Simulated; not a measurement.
# O, PBE: a self-consistent calculation at fixed positions

Program: an electronic-structure code (development build), plane waves with its own PAW datasets. The system is an isolated atom, molecule or cluster in a periodic box.

## Input

Lengths are in Å, energies in eV and positions fractional. Keys for the starting density, mixing and convergence are left out.

```yaml
crystal:
  lattice:
    - [9.66834, 0.0, 0.0]
    - [0.0, 7.849597, 0.0]
    - [0.0, 0.0, 5.866228]
  atoms:
    - { symbol: O, position: [0.533962, 0.183672, 0.289224] }
kpoints:
  mp_grid: { grid: [1, 1, 1], shift: [0.0, 0.0, 0.0] }
magnetization:
  spin_polarized: false
scf:
  occupations: { method: fermi_dirac }
  lower_state_search: "off"
hamiltonian:
  pseudopotentials: { kind: paw }
  xc: pbe
basis:
  ecutwfc: 420
```

## Result

- Free energy: -560.3340 eV per cell, -560.3340 eV per atom (its zero depends on the PAW datasets)
- Energy extrapolated to zero smearing: -560.1430 eV per cell
- Valence electrons: 6
- k-points at the start of the run: 1
- Spin: not polarised

Electrons near each atom are the smooth valence density's integral over a sphere (radii in Å: O 0.95). The spheres may overlap, only waves up to 11 Å⁻¹ are summed, and the values aren't ionic charges.

| Atom | Electrons |
|---|---|
| O 1 | 5.00 |

Long-wave Fourier components of the smooth valence density, as its integral over the cell times exp(-iG·r), in electrons:

| h k l | d, Å | Re | Im |
|---|---|---|---|
| 1 0 0 | 9.668 | -5.64 | 1.22 |
| 0 1 0 | 7.850 | 2.29 | -5.18 |
| 1 1 0 | 6.094 | -1.10 | 5.35 |
| 1 -1 0 | 6.094 | -3.22 | -4.41 |
| 0 0 1 | 5.866 | -1.32 | -5.26 |
| 1 0 1 | 5.015 | 2.32 | 4.69 |
| 1 0 -1 | 5.015 | 0.17 | -5.23 |
| 2 0 0 | 4.834 | 4.71 | -2.14 |
| 0 1 1 | 4.699 | -5.06 | -0.87 |
| 0 1 -1 | 4.699 | 4.05 | 3.16 |
| 1 1 1 | 4.226 | 4.95 | -0.21 |
| 1 1 -1 | 4.226 | -4.47 | -2.16 |
| 1 -1 1 | 4.226 | -3.17 | 3.81 |
| 1 -1 -1 | 4.226 | 4.60 | -1.86 |

This state isn't known to be the ground state.
